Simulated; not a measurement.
# TmPd2Si2, PBE: a self-consistent calculation at fixed positions

Program: an electronic-structure code (development build), plane waves with its own PAW datasets. The cell is a crystal's, with a point defect. It was generated, and needn't be a real material.

## Input

Lengths are in Å, energies in eV and positions fractional. Keys for the starting density, mixing and convergence are left out.

```yaml
crystal:
  lattice:
    - [0.001041, 4.005202, 0.008059]
    - [3.960882, 0.001041, 0.013705]
    - [1.964438, 1.993405, -4.858226]
  atoms:
    - { symbol: Tm, position: [0.000434, 0.003349, 0.00875] }
    - { symbol: Pd, position: [0.771821, 0.245508, 0.492543] }
    - { symbol: Si, position: [0.252017, 0.742183, 0.495611] }
    - { symbol: Pd, position: [0.370067, 0.372443, 0.240637] }
    - { symbol: Si, position: [0.63081, 0.618828, 0.750596] }
kpoints:
  mp_grid: { grid: [5, 5, 4], shift: [0.5, 0.5, 0.5] }
magnetization:
  spin_polarized: false
scf:
  occupations: { method: fermi_dirac }
  lower_state_search: "off"
hamiltonian:
  pseudopotentials: { kind: paw }
  xc: pbe
basis:
  ecutwfc: 420
```

## Result

- Free energy: -28130.3630 eV per cell, -5626.0726 eV per atom (its zero depends on the PAW datasets)
- Energy extrapolated to zero smearing: -28130.1647 eV per cell
- Valence electrons: 67
- k-points at the start of the run: 50
- Spin: not polarised

Electrons near each atom are the smooth valence density's integral over a sphere (radii in Å: Tm 1.40, Pd 1.40, Si 1.40). The spheres may overlap, only waves up to 11 Å⁻¹ are summed, and the values aren't ionic charges.

| Atom | Electrons |
|---|---|
| Tm 1 | 20.91 |
| Pd 2 | 17.97 |
| Si 3 | 3.90 |
| Pd 4 | 18.06 |
| Si 5 | 3.98 |

Long-wave Fourier components of the smooth valence density, as its integral over the cell times exp(-iG·r), in electrons:

| h k l | d, Å | Re | Im |
|---|---|---|---|
| 0 0 1 | 4.869 | 2.77 | -14.4 |
| 1 0 0 | 3.709 | 8.97 | 3.01 |
| 1 0 1 | 3.699 | 4.69 | -5.22 |
| 0 1 0 | 3.678 | 7.24 | -20.4 |
| 0 1 1 | 3.660 | 5.29 | 17.7 |
| 1 1 1 | 2.817 | 15.0 | 0.59 |
| 1 -1 0 | 2.816 | 15.3 | 2.26 |
| 1 0 -1 | 2.527 | 19.6 | -15.3 |
| 0 1 -1 | 2.519 | 21.3 | 2.95 |
| 1 0 2 | 2.517 | 20.7 | 15.3 |
| 0 1 2 | 2.502 | 21.4 | -3.62 |
| 1 1 0 | 2.446 | 23.4 | 7.76 |
| 1 -1 1 | 2.440 | 24.5 | -10.7 |
| 1 -1 -1 | 2.435 | 23.9 | 8.03 |

This state isn't known to be the ground state.
